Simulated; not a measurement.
# Zn6Sn3La2, r2SCAN: a self-consistent calculation at fixed positions

Program: an electronic-structure code (development build), plane waves with its own PAW datasets. The cell is a known structure type with other elements put in, then strained and with its atoms displaced. It was generated, and needn't be a real material.

## Input

Lengths are in Å, energies in eV and positions fractional. Keys for the starting density, mixing and convergence are left out.

```yaml
crystal:
  lattice:
    - [7.725739, -0.083215, 0.075751]
    - [-3.934936, 6.870175, 0.09057]
    - [0.040776, 0.079838, 4.269921]
  atoms:
    - { symbol: Zn, position: [0.183373, 0.012173, 0.958175] }
    - { symbol: Zn, position: [0.83094, 0.813339, 0.981356] }
    - { symbol: Zn, position: [0.010558, 0.167019, 0.006546] }
    - { symbol: Sn, position: [0.342876, 0.968157, 0.510535] }
    - { symbol: Sn, position: [0.648741, 0.648916, 0.42878] }
    - { symbol: Sn, position: [0.011666, 0.341613, 0.503516] }
    - { symbol: La, position: [0.313024, 0.680462, 0.956982] }
    - { symbol: La, position: [0.638222, 0.295704, 0.959949] }
    - { symbol: Zn, position: [0.668769, 0.984519, 0.493681] }
    - { symbol: Zn, position: [0.294427, 0.326058, 0.462794] }
    - { symbol: Zn, position: [0.998626, 0.719601, 0.555922] }
kpoints:
  mp_grid: { grid: [3, 3, 4], shift: [0.0, 0.5, 0.0] }
magnetization:
  spin_polarized: false
scf:
  occupations: { method: fermi_dirac }
  lower_state_search: "off"
hamiltonian:
  pseudopotentials: { kind: paw }
  xc: r2scan
basis:
  ecutwfc: 500
```

## Result

- Free energy: -50600.4374 eV per cell, -4600.0398 eV per atom (its zero depends on the PAW datasets)
- Energy extrapolated to zero smearing: -50600.3987 eV per cell
- Valence electrons: 136
- k-points at the start of the run: 19
- Spin: not polarised

Electrons near each atom are the smooth valence density's integral over a sphere (radii in Å: Zn 1.40, Sn 1.40, La 1.40). The spheres may overlap, only waves up to 11 Å⁻¹ are summed, and the values aren't ionic charges.

| Atom | Electrons |
|---|---|
| Zn 1 | 11.76 |
| Zn 2 | 11.69 |
| Zn 3 | 11.61 |
| Sn 4 | 12.79 |
| Sn 5 | 12.64 |
| Sn 6 | 12.68 |
| La 7 | 8.31 |
| La 8 | 8.19 |
| Zn 9 | 11.42 |
| Zn 10 | 11.50 |
| Zn 11 | 11.51 |

Long-wave Fourier components of the smooth valence density, as its integral over the cell times exp(-iG·r), in electrons:

| h k l | d, Å | Re | Im |
|---|---|---|---|
| 0 1 0 | 6.824 | 16.5 | 3.45 |
| 1 -1 0 | 6.785 | 13.8 | 0.96 |
| 1 0 0 | 6.660 | 12.7 | -4.74 |
| 0 0 1 | 4.267 | -17.6 | 3.77 |
| 1 -2 0 | 3.958 | -22.2 | -11.0 |
| 1 1 0 | 3.883 | -14.5 | -10.3 |
| 2 -1 0 | 3.862 | -3.63 | 10.5 |
| 0 1 1 | 3.681 | 8.42 | 1.90 |
| 1 0 1 | 3.652 | 15.0 | 6.70 |
| 1 -1 -1 | 3.614 | 4.86 | 1.83 |
| 1 -1 1 | 3.610 | 18.4 | -11.9 |
| 0 1 -1 | 3.558 | 14.0 | -7.35 |
| 1 0 -1 | 3.536 | 7.83 | -5.30 |
| 0 2 0 | 3.412 | -11.9 | 5.08 |

This state isn't known to be the ground state.
